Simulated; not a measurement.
# Cl4Be2, a composed functional: a self-consistent calculation at fixed positions

Program: an electronic-structure code (development build), plane waves with its own PAW datasets. The cell is a slab in vacuum. It was generated, and needn't be a real material.

## Input

Lengths are in Å, energies in eV and positions fractional. Keys for the starting density, mixing and convergence are left out.

```yaml
crystal:
  lattice:
    - [5.204633, 0.0, 0.0]
    - [-0.214666, 5.331181, 0.0]
    - [0.0, 0.0, 16.15984]
  atoms:
    - { symbol: Cl, position: [0.754851, 0.491167, 0.212234] }
    - { symbol: Cl, position: [0.72993, 0.035957, 0.086811] }
    - { symbol: Cl, position: [0.214629, 0.453975, 0.089542] }
    - { symbol: Cl, position: [0.236346, 0.073031, 0.220566] }
    - { symbol: Be, position: [0.978258, 0.259648, 0.150569] }
    - { symbol: Be, position: [0.481434, 0.237606, 0.151758] }
kpoints:
  mp_grid: { grid: [4, 4, 1], shift: [0.0, 0.0, 0.0] }
magnetization:
  spin_polarized: false
scf:
  occupations: { method: cold, width: 0.0704 }
  lower_state_search: "off"
hamiltonian:
  pseudopotentials: { kind: paw }
  xc: { exchange: r2scan, correlation: pbesol }
basis:
  ecutwfc: 500
```

## Result

- Free energy: -4543.4767 eV per cell, -757.2461 eV per atom (its zero depends on the PAW datasets)
- Energy extrapolated to zero smearing: -4543.4767 eV per cell
- Valence electrons: 32
- k-points at the start of the run: 10
- Spin: not polarised

Electrons near each atom are the smooth valence density's integral over a sphere (radii in Å: Cl 1.28, Be 1.31). The spheres may overlap, only waves up to 11 Å⁻¹ are summed, and the values aren't ionic charges.

| Atom | Electrons |
|---|---|
| Cl 1 | 6.34 |
| Cl 2 | 6.36 |
| Cl 3 | 6.41 |
| Cl 4 | 6.41 |
| Be 5 | 2.96 |
| Be 6 | 2.61 |

Long-wave Fourier components of the smooth valence density, as its integral over the cell times exp(-iG·r), in electrons:

| h k l | d, Å | Re | Im |
|---|---|---|---|
| 0 0 1 | 16.160 | 16.7 | -23.6 |
| 0 0 2 | 8.080 | -6.96 | -19.6 |
| 0 0 3 | 5.387 | -10.1 | -2.88 |
| 0 1 0 | 5.331 | -0.55 | -8.14 |
| 1 0 0 | 5.200 | 1.20 | 0.12 |
| 0 1 1 | 5.063 | -6.34 | -3.69 |
| 0 1 -1 | 5.063 | 5.79 | -4.84 |
| 1 0 1 | 4.950 | 0.53 | -0.51 |
| 1 0 -1 | 4.950 | 0.65 | 1.32 |
| 0 1 2 | 4.450 | -4.67 | 2.52 |
| 0 1 -2 | 4.450 | 5.66 | 1.16 |
| 1 0 2 | 4.373 | 0.16 | -0.32 |
| 1 0 -2 | 4.373 | -0.83 | 1.09 |
| 0 0 4 | 4.040 | -0.93 | 0.65 |

This state isn't known to be the ground state.
